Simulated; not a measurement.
# Ag4Cl4Br, PBE: a self-consistent calculation at fixed positions

Program: an electronic-structure code (development build), plane waves with its own PAW datasets. The cell is a crystal's, with a point defect. It was generated, and needn't be a real material.

## Input

Lengths are in Å, energies in eV and positions fractional. Keys for the starting density, mixing and convergence are left out.

```yaml
crystal:
  lattice:
    - [-5.561082, -0.117457, -0.107843]
    - [0.107843, -0.034856, 5.758963]
    - [2.95192, 5.956046, 2.898548]
  atoms:
    - { symbol: Ag, position: [0.019783, 0.994049, 0.016122] }
    - { symbol: Ag, position: [0.50087, 0.569109, 0.936264] }
    - { symbol: Ag, position: [0.709297, 0.765255, 0.496128] }
    - { symbol: Ag, position: [0.282277, 0.243234, 0.507388] }
    - { symbol: Cl, position: [0.729595, 0.245146, 0.46764] }
    - { symbol: Cl, position: [0.262548, 0.72103, 0.516126] }
    - { symbol: Cl, position: [0.975625, 0.508155, 0.980414] }
    - { symbol: Cl, position: [0.496624, 0.000913, 0.996254] }
    - { symbol: Br, position: [0.909845, 0.032399, 0.265606] }
kpoints:
  mp_grid: { grid: [4, 4, 3], shift: [0.5, 0.0, 0.5] }
magnetization:
  spin_polarized: false
scf:
  occupations: { method: fermi_dirac }
  lower_state_search: "off"
hamiltonian:
  pseudopotentials: { kind: paw }
  xc: pbe
basis:
  ecutwfc: 420
```

## Result

- Free energy: -37460.5165 eV per cell, -4162.2796 eV per atom (its zero depends on the PAW datasets)
- Energy extrapolated to zero smearing: -37460.4601 eV per cell
- Valence electrons: 111
- k-points at the start of the run: 24
- Spin: not polarised

Electrons near each atom are the smooth valence density's integral over a sphere (radii in Å: Ag 1.40, Cl 1.28, Br 1.40). The spheres may overlap, only waves up to 11 Å⁻¹ are summed, and the values aren't ionic charges.

| Atom | Electrons |
|---|---|
| Ag 1 | 18.13 |
| Ag 2 | 17.92 |
| Ag 3 | 18.03 |
| Ag 4 | 17.89 |
| Cl 5 | 6.20 |
| Cl 6 | 6.38 |
| Cl 7 | 6.21 |
| Cl 8 | 6.28 |
| Br 9 | 6.73 |

Long-wave Fourier components of the smooth valence density, as its integral over the cell times exp(-iG·r), in electrons:

| h k l | d, Å | Re | Im |
|---|---|---|---|
| 0 0 1 | 5.911 | -1.82 | 0.05 |
| 0 1 0 | 5.202 | 7.90 | 6.47 |
| 0 1 1 | 5.148 | -3.51 | -5.64 |
| 1 0 -1 | 5.109 | 3.96 | 10.4 |
| 1 0 0 | 4.949 | -4.41 | 1.32 |
| 1 -1 -1 | 4.076 | -2.30 | -1.27 |
| 1 1 0 | 3.922 | 2.58 | -5.46 |
| 1 -1 -2 | 3.389 | 35.0 | -3.45 |
| 1 1 -1 | 3.327 | 32.1 | -7.15 |
| 1 -1 0 | 3.323 | 38.2 | 6.86 |
| 1 0 -2 | 3.278 | -0.89 | 8.06 |
| 0 1 -1 | 3.272 | 3.61 | 15.8 |
| 0 1 2 | 3.232 | -0.48 | -6.05 |
| 1 1 1 | 3.212 | 38.1 | -8.73 |

This state isn't known to be the ground state.
